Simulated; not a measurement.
# Cu2Cr4O8, a composed functional +U: a self-consistent calculation at fixed positions

Program: an electronic-structure code (development build), plane waves with its own PAW datasets. The cell is a known structure type with other elements put in, at an estimated volume. It was generated, and needn't be a real material.

## Input

Lengths are in Å, energies in eV and positions fractional. Keys for the starting density, mixing and convergence are left out.

```yaml
crystal:
  lattice:
    - [0.0, 4.24910862, 4.24910862]
    - [4.24910862, 0.0, 4.24910862]
    - [4.24910862, 4.24910862, 0.0]
  atoms:
    - { symbol: Cu, position: [0.0, 0.0, 0.0] }
    - { symbol: Cu, position: [0.25, 0.25, 0.25] }
    - { symbol: Cr, position: [0.625, 0.625, 0.625] }
    - { symbol: Cr, position: [0.125, 0.625, 0.625] }
    - { symbol: Cr, position: [0.625, 0.625, 0.125] }
    - { symbol: Cr, position: [0.625, 0.125, 0.625] }
    - { symbol: O, position: [0.385, 0.385, 0.385] }
    - { symbol: O, position: [0.405, 0.865, 0.865] }
    - { symbol: O, position: [0.385, 0.385, 0.845] }
    - { symbol: O, position: [0.865, 0.405, 0.865] }
    - { symbol: O, position: [0.845, 0.385, 0.385] }
    - { symbol: O, position: [0.865, 0.865, 0.865] }
    - { symbol: O, position: [0.385, 0.845, 0.385] }
    - { symbol: O, position: [0.865, 0.865, 0.405] }
kpoints:
  mp_grid: { grid: [4, 4, 4], shift: [0.0, 0.0, 0.0] }
magnetization:
  spin_polarized: false
scf:
  occupations: { method: cold, width: 0.012 }
  lower_state_search: "off"
hamiltonian:
  pseudopotentials: { kind: paw }
  xc: { exchange: r2scan, correlation: pbesol }
  hubbard:
    projectors: all-electron-ortho-atomic
    sites:
      - { species: Cr, l: d, u_eff: 4.46 }
      - { species: Cu, l: d, u_eff: 5.92 }
basis:
  ecutwfc: 500
```

## Result

- Free energy: -31356.9925 eV per cell, -2239.7852 eV per atom (its zero depends on the PAW datasets)
- Energy extrapolated to zero smearing: -31356.9922 eV per cell
- Valence electrons: 142
- k-points at the start of the run: 8
- Spin: not polarised

Electrons near each atom are the smooth valence density's integral over a sphere (radii in Å: Cu 1.40, Cr 1.40, O 0.95). The spheres may overlap, only waves up to 11 Å⁻¹ are summed, and the values aren't ionic charges.

| Atom | Electrons |
|---|---|
| Cu 1 | 18.96 |
| Cu 2 | 18.96 |
| Cr 3 | 13.62 |
| Cr 4 | 13.62 |
| Cr 5 | 13.62 |
| Cr 6 | 13.62 |
| O 7 | 5.71 |
| O 8 | 5.71 |
| O 9 | 5.71 |
| O 10 | 5.71 |
| O 11 | 5.71 |
| O 12 | 5.71 |
| O 13 | 5.71 |
| O 14 | 5.71 |

Eigenvalues of the Hubbard occupation matrices (for one spin):

- Cu 1 3d: 0.97 0.97 0.97 0.98 0.98
- Cu 2 3d: 0.97 0.97 0.97 0.98 0.98
- Cr 3 3d: 0.18 0.18 0.39 0.39 0.98
- Cr 4 3d: 0.18 0.18 0.39 0.39 0.98
- Cr 5 3d: 0.18 0.18 0.39 0.39 0.98
- Cr 6 3d: 0.18 0.18 0.39 0.39 0.98

Long-wave Fourier components of the smooth valence density, as its integral over the cell times exp(-iG·r), in electrons:

| h k l | d, Å | Re | Im |
|---|---|---|---|
| 0 0 1 | 4.906 | -2.24 | 2.24 |
| 0 1 0 | 4.906 | -2.24 | 2.24 |
| 1 0 0 | 4.906 | -2.24 | 2.24 |
| 1 1 1 | 4.906 | -2.24 | -2.24 |
| 0 1 -1 | 3.005 | 30.1 | 0.00 |
| 1 0 -1 | 3.005 | 30.1 | 0.00 |
| 1 1 2 | 3.005 | 30.1 | 0.00 |
| 1 2 1 | 3.005 | 30.1 | 0.00 |
| 1 -1 0 | 3.005 | 30.1 | 0.00 |
| 2 1 1 | 3.005 | 30.1 | 0.00 |
| 0 1 2 | 2.562 | 24.3 | 24.3 |
| 0 2 1 | 2.562 | 24.3 | 24.3 |
| 1 0 2 | 2.562 | 24.3 | 24.3 |
| 1 -1 1 | 2.562 | 24.3 | -24.3 |

A later search on this cell and these settings reached a state 46 meV per atom lower, so the state above isn't the ground state.
